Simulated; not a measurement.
# Tl2Au6Rb4, PBE: a self-consistent calculation at fixed positions

Program: an electronic-structure code (development build), plane waves with its own PAW datasets. The cell is strained, with displaced atoms. It was generated, and needn't be a real material.

## Input

Lengths are in Å, energies in eV and positions fractional. Keys for the starting density, mixing and convergence are left out.

```yaml
crystal:
  lattice:
    - [5.847421, 0.031709, -0.014385]
    - [0.03777, 6.946298, 0.003643]
    - [-0.022989, 0.004887, 9.130193]
  atoms:
    - { symbol: Tl, position: [0.252249, 0.496777, 0.566141] }
    - { symbol: Tl, position: [0.747887, 0.500449, 0.413515] }
    - { symbol: Au, position: [0.260872, 0.208939, 0.786082] }
    - { symbol: Au, position: [0.255116, 0.795814, 0.785732] }
    - { symbol: Au, position: [0.744647, 0.797692, 0.222159] }
    - { symbol: Au, position: [0.752147, 0.210674, 0.216524] }
    - { symbol: Au, position: [0.9969, 0.00197, 0.999544] }
    - { symbol: Au, position: [0.511916, 0.996907, 0.994438] }
    - { symbol: Rb, position: [0.25218, 0.998145, 0.37406] }
    - { symbol: Rb, position: [0.74443, 0.001858, 0.633257] }
    - { symbol: Rb, position: [0.257993, 0.496109, 0.129606] }
    - { symbol: Rb, position: [0.740888, 0.499104, 0.870827] }
kpoints:
  mp_grid: { grid: [3, 3, 2], shift: [0.0, 0.0, 0.0] }
magnetization:
  spin_polarized: false
scf:
  occupations: { method: methfessel_paxton, width: 0.0108 }
  lower_state_search: "off"
hamiltonian:
  pseudopotentials: { kind: paw }
  xc: pbe
basis:
  ecutwfc: 420
```

## Result

- Free energy: -114856.8251 eV per cell, -9571.4021 eV per atom (its zero depends on the PAW datasets)
- Energy extrapolated to zero smearing: -114856.8251 eV per cell
- Valence electrons: 176
- k-points at the start of the run: 10
- Spin: not polarised

Electrons near each atom are the smooth valence density's integral over a sphere (radii in Å: Tl 1.40, Au 1.40, Rb 1.40). The spheres may overlap, only waves up to 11 Å⁻¹ are summed, and the values aren't ionic charges.

| Atom | Electrons |
|---|---|
| Tl 1 | 11.29 |
| Tl 2 | 11.35 |
| Au 3 | 17.81 |
| Au 4 | 17.80 |
| Au 5 | 17.83 |
| Au 6 | 17.83 |
| Au 7 | 17.77 |
| Au 8 | 17.79 |
| Rb 9 | 7.46 |
| Rb 10 | 7.46 |
| Rb 11 | 7.46 |
| Rb 12 | 7.46 |

Long-wave Fourier components of the smooth valence density, as its integral over the cell times exp(-iG·r), in electrons:

| h k l | d, Å | Re | Im |
|---|---|---|---|
| 0 0 1 | 9.130 | 29.6 | -0.67 |
| 0 1 0 | 6.946 | 30.3 | -0.68 |
| 1 0 0 | 5.847 | -3.36 | 1.58 |
| 0 1 1 | 5.531 | 36.6 | 1.45 |
| 0 1 -1 | 5.525 | 36.3 | -2.49 |
| 1 0 -1 | 4.935 | -52.7 | 3.15 |
| 1 0 1 | 4.913 | 51.9 | -0.58 |
| 0 0 2 | 4.565 | -15.8 | 4.48 |
| 1 1 0 | 4.497 | 0.07 | 0.83 |
| 1 -1 0 | 4.449 | 0.24 | 2.07 |
| 1 1 -1 | 4.039 | -4.88 | 1.24 |
| 1 1 1 | 4.029 | 6.51 | -0.64 |
| 1 -1 -1 | 4.007 | -8.09 | 1.89 |
| 1 -1 1 | 3.993 | 7.79 | 0.54 |

This state isn't known to be the ground state.
